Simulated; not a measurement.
# Al2H8Y2, r2SCAN: a self-consistent calculation at fixed positions

Program: an electronic-structure code (development build), plane waves with its own PAW datasets. The cell is a known structure type with other elements put in, at an estimated volume. It was generated, and needn't be a real material.

## Input

Lengths are in Å, energies in eV and positions fractional. Keys for the starting density, mixing and convergence are left out.

```yaml
crystal:
  lattice:
    - [0.0, 5.152738, 0.0]
    - [5.152738, 0.0, 0.0]
    - [2.576369, 2.576369, -5.715512]
  atoms:
    - { symbol: Al, position: [0.875, 0.625, 0.75] }
    - { symbol: Al, position: [0.125, 0.375, 0.25] }
    - { symbol: H, position: [0.6526, 0.3104, 0.9116] }
    - { symbol: H, position: [0.8104, 0.4358, 0.4116] }
    - { symbol: H, position: [0.9358, 0.778, 0.9116] }
    - { symbol: H, position: [0.278, 0.1526, 0.4116] }
    - { symbol: H, position: [0.3474, 0.6896, 0.0884] }
    - { symbol: H, position: [0.1896, 0.5642, 0.5884] }
    - { symbol: H, position: [0.0642, 0.222, 0.0884] }
    - { symbol: H, position: [0.722, 0.8474, 0.5884] }
    - { symbol: "Y", position: [0.375, 0.125, 0.75] }
    - { symbol: "Y", position: [0.625, 0.875, 0.25] }
kpoints:
  mp_grid: { grid: [4, 4, 3], shift: [0.5, 0.5, 0.0] }
magnetization:
  spin_polarized: false
scf:
  occupations: { method: methfessel_paxton, width: 0.0101 }
  lower_state_search: "off"
hamiltonian:
  pseudopotentials: { kind: paw }
  xc: r2scan
basis:
  ecutwfc: 500
```

## Result

- Free energy: -8928.2423 eV per cell, -744.0202 eV per atom (its zero depends on the PAW datasets)
- Energy extrapolated to zero smearing: -8928.2422 eV per cell
- Valence electrons: 36
- k-points at the start of the run: 24
- Spin: not polarised

Electrons near each atom are the smooth valence density's integral over a sphere (radii in Å: Al 1.40, H 0.66, Y 1.40). The spheres may overlap, only waves up to 11 Å⁻¹ are summed, and the values aren't ionic charges.

| Atom | Electrons |
|---|---|
| Al 1 | 2.28 |
| Al 2 | 2.28 |
| H 3 | 0.68 |
| H 4 | 0.68 |
| H 5 | 0.68 |
| H 6 | 0.68 |
| H 7 | 0.68 |
| H 8 | 0.68 |
| H 9 | 0.68 |
| H 10 | 0.68 |
| Y 11 | 8.76 |
| Y 12 | 8.76 |

Long-wave Fourier components of the smooth valence density, as its integral over the cell times exp(-iG·r), in electrons:

| h k l | d, Å | Re | Im |
|---|---|---|---|
| 0 1 0 | 4.697 | 7.82 | 0.00 |
| 0 1 1 | 4.697 | 7.82 | 0.00 |
| 1 0 0 | 4.697 | -7.82 | 0.00 |
| 1 0 1 | 4.697 | 7.82 | 0.00 |
| 1 1 0 | 3.072 | -11.9 | 0.00 |
| 1 1 2 | 3.072 | 11.9 | 0.00 |
| 1 -1 1 | 3.072 | 11.9 | 0.00 |
| 1 -1 -1 | 3.072 | -11.8 | 0.00 |
| 0 1 2 | 3.064 | -5.55 | 0.00 |
| 0 1 -1 | 3.064 | -5.55 | 0.00 |
| 1 0 2 | 3.064 | 5.55 | 0.00 |
| 1 0 -1 | 3.064 | -5.54 | 0.00 |
| 0 0 2 | 2.858 | -8.03 | 0.00 |
| 0 2 1 | 2.576 | 5.94 | 0.00 |

This state isn't known to be the ground state.
